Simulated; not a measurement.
# Nd2Fe2As2O2, r2SCAN +U: a self-consistent calculation at fixed positions

Program: an electronic-structure code (development build), plane waves with its own PAW datasets. The cell is a known structure type with other elements put in, at an estimated volume. It was generated, and needn't be a real material.

## Input

Lengths are in Å, energies in eV and positions fractional. Keys for the starting density, mixing and convergence are left out.

```yaml
crystal:
  lattice:
    - [4.02888, 0.0, 0.0]
    - [0.0, 4.02888, 0.0]
    - [0.0, 0.0, 8.726928]
  atoms:
    - { symbol: Nd, position: [0.25, 0.25, 0.14154], spin: 3.0 }
    - { symbol: Nd, position: [0.75, 0.75, 0.85846], spin: -3.0 }
    - { symbol: Fe, position: [0.75, 0.25, 0.5], spin: 4.0 }
    - { symbol: Fe, position: [0.25, 0.75, 0.5], spin: -4.0 }
    - { symbol: As, position: [0.25, 0.25, 0.6512] }
    - { symbol: As, position: [0.75, 0.75, 0.3488] }
    - { symbol: O, position: [0.75, 0.25, 0.0] }
    - { symbol: O, position: [0.25, 0.75, 0.0] }
kpoints:
  mp_grid: { grid: [5, 5, 2], shift: [0.0, 0.0, 0.5] }
magnetization:
  spin_polarized: true
scf:
  occupations: { method: fermi_dirac }
hamiltonian:
  pseudopotentials: { kind: paw }
  xc: r2scan
  hubbard:
    projectors: all-electron-ortho-atomic
    sites: [{ species: Nd, l: f, u: 3.45, j: 0.88 }]
basis:
  ecutwfc: 500
```

## Result

- Free energy: -34540.5187 eV per cell, -4317.5648 eV per atom (its zero depends on the PAW datasets)
- Energy extrapolated to zero smearing: -34540.4614 eV per cell
- Valence electrons: 102
- k-points at the start of the run: 25 (the crystal's symmetry wasn't imposed)
- Spin: collinear
- Total spin moment of the cell: about 0.0 μB

Electrons near each atom are the smooth valence density's integral over a sphere (radii in Å: Nd 1.40, Fe 1.40, As 1.40, O 0.95). The spheres may overlap, only waves up to 11 Å⁻¹ are summed, and the values aren't ionic charges. The spin moments are the program's own, from other spheres that don't overlap.

| Atom | Electrons | Spin moment, μB |
|---|---|---|
| Nd 1 | 11.47 | 2.90 |
| Nd 2 | 11.47 | -2.90 |
| Fe 3 | 15.68 | 2.68 |
| Fe 4 | 15.68 | -2.68 |
| As 5 | 14.40 | 0.01 |
| As 6 | 14.40 | -0.01 |
| O 7 | 5.73 | -0.01 |
| O 8 | 5.73 | 0.01 |

Long-wave Fourier components of the smooth valence density, as its integral over the cell times exp(-iG·r), in electrons:

| h k l | d, Å | Re | Im |
|---|---|---|---|
| 0 0 1 | 8.727 | -19.6 | 0.00 |
| 0 0 2 | 4.364 | 25.9 | 0.00 |
| 0 1 1 | 3.658 | 5.98 | 0.00 |
| 0 1 -1 | 3.658 | -5.98 | 0.00 |
| 1 0 1 | 3.658 | 5.98 | 0.00 |
| 1 0 -1 | 3.658 | -5.98 | 0.00 |
| 0 1 2 | 2.960 | -31.5 | 0.00 |
| 0 1 -2 | 2.960 | 31.5 | 0.00 |
| 1 0 2 | 2.960 | -31.5 | 0.00 |
| 1 0 -2 | 2.960 | 31.5 | 0.00 |
| 0 0 3 | 2.909 | -5.59 | 0.00 |
| 1 1 0 | 2.849 | -0.71 | 0.00 |
| 1 -1 0 | 2.849 | 0.72 | 0.00 |
| 1 1 1 | 2.708 | -9.15 | 0.00 |

This state isn't known to be the ground state. An open f shell has many self-consistent states, and a run often ends in a higher one.
